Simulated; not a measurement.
# Sb3CuHf2As, r2SCAN: a self-consistent calculation at fixed positions

Program: an electronic-structure code (development build), plane waves with its own PAW datasets. The cell is a crystal's, with a point defect. It was generated, and needn't be a real material.

## Input

Lengths are in Å, energies in eV and positions fractional. Keys for the starting density, mixing and convergence are left out.

```yaml
crystal:
  lattice:
    - [4.047398, 0.013822, 0.050139]
    - [0.013822, 4.134911, -0.010815]
    - [0.109886, -0.023702, 8.756752]
  atoms:
    - { symbol: Sb, position: [0.492497, 0.540134, 0.00916] }
    - { symbol: Cu, position: [0.001409, 0.016541, 0.990308] }
    - { symbol: Hf, position: [0.984595, 0.519692, 0.737389] }
    - { symbol: Hf, position: [0.500071, 0.985745, 0.271332] }
    - { symbol: Sb, position: [0.993962, 0.496254, 0.377392] }
    - { symbol: Sb, position: [0.489363, 0.995449, 0.604077] }
    - { symbol: As, position: [0.623292, 0.109831, 0.841605] }
kpoints:
  mp_grid: { grid: [5, 4, 2], shift: [0.0, 0.0, 0.0] }
magnetization:
  spin_polarized: false
scf:
  occupations: { method: fermi_dirac }
  lower_state_search: "off"
hamiltonian:
  pseudopotentials: { kind: paw }
  xc: r2scan
basis:
  ecutwfc: 500
```

## Result

- Free energy: -62456.3897 eV per cell, -8922.3414 eV per atom (its zero depends on the PAW datasets)
- Energy extrapolated to zero smearing: -62456.3323 eV per cell
- Valence electrons: 131
- k-points at the start of the run: 22
- Spin: not polarised

Electrons near each atom are the smooth valence density's integral over a sphere (radii in Å: Sb 1.40, Cu 1.40, Hf 1.40, As 1.40). The spheres may overlap, only waves up to 11 Å⁻¹ are summed, and the values aren't ionic charges.

| Atom | Electrons |
|---|---|
| Sb 1 | 13.33 |
| Cu 2 | 18.87 |
| Hf 3 | 24.04 |
| Hf 4 | 23.82 |
| Sb 5 | 13.18 |
| Sb 6 | 13.47 |
| As 7 | 15.25 |

Long-wave Fourier components of the smooth valence density, as its integral over the cell times exp(-iG·r), in electrons:

| h k l | d, Å | Re | Im |
|---|---|---|---|
| 0 0 1 | 8.755 | 13.6 | 11.1 |
| 0 0 2 | 4.377 | -14.9 | 14.5 |
| 0 1 0 | 4.135 | 14.8 | -2.10 |
| 1 0 0 | 4.046 | -2.98 | 9.31 |
| 0 1 -1 | 3.747 | 3.32 | 12.8 |
| 0 1 1 | 3.731 | 14.0 | -19.8 |
| 1 0 1 | 3.708 | -5.00 | 23.8 |
| 1 0 -1 | 3.639 | 10.8 | -16.1 |
| 0 1 -2 | 3.014 | -1.67 | 0.16 |
| 1 0 2 | 3.009 | -0.98 | 1.06 |
| 0 1 2 | 2.998 | 11.8 | -0.55 |
| 1 0 -2 | 2.935 | 13.3 | -11.4 |
| 0 0 3 | 2.918 | 32.6 | 3.38 |
| 1 1 0 | 2.902 | -29.3 | 3.94 |

This state isn't known to be the ground state.
